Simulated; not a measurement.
# Rb2I6Mn, r2SCAN with spin-orbit coupling: a self-consistent calculation at fixed positions

Program: an electronic-structure code (development build), plane waves with its own PAW datasets. The cell is a known structure type with other elements put in, then strained and with its atoms displaced. It was generated, and needn't be a real material.

## Input

Lengths are in Å, energies in eV and positions fractional. Keys for the starting density, mixing and convergence are left out.

```yaml
crystal:
  lattice:
    - [0.066195, 5.485956, 5.52627]
    - [5.605839, -0.117395, 5.709861]
    - [5.426708, 5.490416, 0.061736]
  atoms:
    - { symbol: Rb, position: [0.268215, 0.254654, 0.204035] }
    - { symbol: Rb, position: [0.784622, 0.725078, 0.747677] }
    - { symbol: I, position: [0.183069, 0.238695, 0.761111] }
    - { symbol: I, position: [0.797191, 0.768381, 0.215724] }
    - { symbol: I, position: [0.773711, 0.213667, 0.247914] }
    - { symbol: I, position: [0.26632, 0.725669, 0.750111] }
    - { symbol: I, position: [0.275476, 0.78256, 0.175378] }
    - { symbol: I, position: [0.766046, 0.188461, 0.774324] }
    - { symbol: Mn, position: [0.032078, 0.947036, 0.99131] }
kpoints:
  mp_grid: { grid: [3, 3, 3], shift: [0.5, 0.5, 0.5] }
magnetization:
  noncollinear: true
  spin_orbit: true
scf:
  occupations: { method: fermi_dirac }
hamiltonian:
  pseudopotentials: { kind: paw_fr }
  xc: r2scan
basis:
  ecutwfc: 500
```

## Result

- Free energy: -55552.6518 eV per cell, -6172.5169 eV per atom (its zero depends on the PAW datasets)
- Energy extrapolated to zero smearing: -55552.4758 eV per cell
- Valence electrons: 135
- k-points at the start of the run: 14
- Spin: spinor wavefunctions, with every site's spin moment under 0.01 μB

Electrons near each atom are the smooth valence density's integral over a sphere (radii in Å: Rb 1.40, I 1.40, Mn 1.40). The spheres may overlap, only waves up to 11 Å⁻¹ are summed, and the values aren't ionic charges.

| Atom | Electrons |
|---|---|
| Rb 1 | 7.45 |
| Rb 2 | 7.45 |
| I 3 | 15.14 |
| I 4 | 15.22 |
| I 5 | 15.09 |
| I 6 | 15.15 |
| I 7 | 15.19 |
| I 8 | 15.13 |
| Mn 9 | 14.90 |

Long-wave Fourier components of the smooth valence density, as its integral over the cell times exp(-iG·r), in electrons:

| h k l | d, Å | Re | Im |
|---|---|---|---|
| 0 1 0 | 6.580 | 24.2 | 5.22 |
| 1 1 1 | 6.398 | 21.2 | 3.42 |
| 0 0 1 | 6.301 | 28.9 | 2.84 |
| 1 0 0 | 6.297 | 24.2 | -2.13 |
| 1 1 0 | 5.582 | 29.7 | 2.92 |
| 1 0 1 | 5.545 | 28.3 | -2.17 |
| 0 1 1 | 5.478 | 27.1 | 4.99 |
| 1 2 1 | 3.999 | -2.30 | 3.64 |
| 0 1 -1 | 3.976 | 2.17 | 10.5 |
| 1 -1 0 | 3.936 | -2.23 | 6.32 |
| 2 1 1 | 3.893 | 3.49 | -5.81 |
| 1 1 2 | 3.859 | -1.53 | 1.07 |
| 1 0 -1 | 3.827 | -1.98 | -9.37 |
| 1 2 0 | 3.427 | 13.8 | 5.80 |

A later search on this cell and these settings reached a state 207 meV per atom lower, so the state above isn't the ground state.
